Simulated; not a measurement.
# Sr4Pd3Al2, PBE: a self-consistent calculation at fixed positions

Program: an electronic-structure code (development build), plane waves with its own PAW datasets. The cell is a crystal's, with a point defect. It was generated, and needn't be a real material.

## Input

Lengths are in Å, energies in eV and positions fractional. Keys for the starting density, mixing and convergence are left out.

```yaml
crystal:
  lattice:
    - [-5.366476, -0.001165, 3.118038]
    - [5.364226, -0.003527, 3.114161]
    - [-0.002893, 8.024294, 3.110051]
  atoms:
    - { symbol: Sr, position: [0.326735, 0.66285, 0.11349] }
    - { symbol: Sr, position: [0.711075, 0.391773, 0.907567] }
    - { symbol: Sr, position: [0.345712, 0.541632, 0.59012] }
    - { symbol: Sr, position: [0.167925, 0.993035, 0.391367] }
    - { symbol: Pd, position: [0.290452, 0.014263, 0.761012] }
    - { symbol: Pd, position: [0.839733, 0.993991, 0.741766] }
    - { symbol: Pd, position: [0.72509, 0.572116, 0.240891] }
    - { symbol: Al, position: [0.006359, 0.978155, 0.997729] }
    - { symbol: Al, position: [0.759516, 0.240216, 0.498325] }
kpoints:
  mp_grid: { grid: [4, 4, 3], shift: [0.0, 0.0, 0.0] }
magnetization:
  spin_polarized: false
scf:
  occupations: { method: fermi_dirac }
  lower_state_search: "off"
hamiltonian:
  pseudopotentials: { kind: paw }
  xc: pbe
basis:
  ecutwfc: 420
```

## Result

- Free energy: -36174.6112 eV per cell, -4019.4012 eV per atom (its zero depends on the PAW datasets)
- Energy extrapolated to zero smearing: -36174.5158 eV per cell
- Valence electrons: 100
- k-points at the start of the run: 26
- Spin: not polarised

Electrons near each atom are the smooth valence density's integral over a sphere (radii in Å: Sr 1.40, Pd 1.40, Al 1.40). The spheres may overlap, only waves up to 11 Å⁻¹ are summed, and the values aren't ionic charges.

| Atom | Electrons |
|---|---|
| Sr 1 | 8.01 |
| Sr 2 | 8.01 |
| Sr 3 | 8.02 |
| Sr 4 | 8.01 |
| Pd 5 | 17.29 |
| Pd 6 | 17.24 |
| Pd 7 | 17.24 |
| Al 8 | 2.18 |
| Al 9 | 1.85 |

Long-wave Fourier components of the smooth valence density, as its integral over the cell times exp(-iG·r), in electrons:

| h k l | d, Å | Re | Im |
|---|---|---|---|
| 0 0 1 | 8.027 | 1.00 | 15.1 |
| 1 -1 0 | 5.365 | 14.2 | -15.5 |
| 1 0 0 | 5.112 | -1.78 | 3.49 |
| 0 1 0 | 5.110 | 9.66 | 8.22 |
| 1 0 1 | 5.109 | 5.90 | 11.8 |
| 0 1 1 | 5.105 | 7.11 | 37.1 |
| 1 -1 1 | 4.462 | -16.1 | -6.75 |
| 1 -1 -1 | 4.460 | 3.39 | -1.72 |
| 0 0 2 | 4.013 | -32.3 | -1.04 |
| 1 0 -1 | 3.800 | -10.6 | 3.64 |
| 0 1 -1 | 3.800 | -16.6 | -31.6 |
| 1 0 2 | 3.796 | -7.50 | -6.23 |
| 0 1 2 | 3.794 | -6.81 | 5.42 |
| 1 -1 2 | 3.214 | 6.59 | 11.2 |

This state isn't known to be the ground state.
